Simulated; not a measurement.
# CoPt2Cr, r2SCAN: a self-consistent calculation at fixed positions

Program: an electronic-structure code (development build), plane waves with its own PAW datasets. The cell matches entry 1525473 of the Crystallography Open Database, at 0.982 times its volume per atom.

## Input

Lengths are in Å, energies in eV and positions fractional. Keys for the starting density, mixing and convergence are left out.

```yaml
crystal:
  lattice:
    - [3.79599, 0.0, 0.0]
    - [0.0, 3.79599, 0.0]
    - [0.0, 0.0, 3.72343]
  atoms:
    - { symbol: Co, position: [0.5, 0.5, 0.0] }
    - { symbol: Pt, position: [0.0, 0.5, 0.5] }
    - { symbol: Pt, position: [0.5, 0.0, 0.5] }
    - { symbol: Cr, position: [0.0, 0.0, 0.0] }
kpoints:
  mp_grid: { grid: [5, 5, 5], shift: [0.0, 0.0, 0.5] }
magnetization:
  spin_polarized: false
scf:
  occupations: { method: fermi_dirac }
  lower_state_search: "off"
hamiltonian:
  pseudopotentials: { kind: paw }
  xc: r2scan
basis:
  ecutwfc: 500
```

## Result

- Free energy: -33587.3932 eV per cell, -8396.8483 eV per atom (its zero depends on the PAW datasets)
- Energy extrapolated to zero smearing: -33587.2625 eV per cell
- Valence electrons: 67
- k-points at the start of the run: 18
- Spin: not polarised

Electrons near each atom are the smooth valence density's integral over a sphere (radii in Å: Co 1.39, Pt 1.40, Cr 1.40). The spheres may overlap, only waves up to 11 Å⁻¹ are summed, and the values aren't ionic charges.

| Atom | Electrons |
|---|---|
| Co 1 | 16.88 |
| Pt 2 | 17.29 |
| Pt 3 | 17.29 |
| Cr 4 | 13.56 |

Long-wave Fourier components of the smooth valence density, as its integral over the cell times exp(-iG·r), in electrons:

| h k l | d, Å | Re | Im |
|---|---|---|---|
| 0 1 0 | 3.796 | -3.28 | 0.00 |
| 1 0 0 | 3.796 | -3.28 | 0.00 |
| 0 0 1 | 3.723 | -1.16 | 0.00 |
| 1 1 0 | 2.684 | 1.09 | 0.00 |
| 1 -1 0 | 2.684 | 1.09 | 0.00 |
| 0 1 1 | 2.658 | -3.24 | 0.00 |
| 0 1 -1 | 2.658 | -3.24 | 0.00 |
| 1 0 1 | 2.658 | -3.24 | 0.00 |
| 1 0 -1 | 2.658 | -3.24 | 0.00 |
| 1 1 1 | 2.177 | 32.0 | 0.00 |
| 1 1 -1 | 2.177 | 32.0 | 0.00 |
| 1 -1 1 | 2.177 | 32.0 | 0.00 |
| 1 -1 -1 | 2.177 | 32.0 | 0.00 |
| 0 2 0 | 1.898 | 26.8 | 0.00 |

This state isn't known to be the ground state.
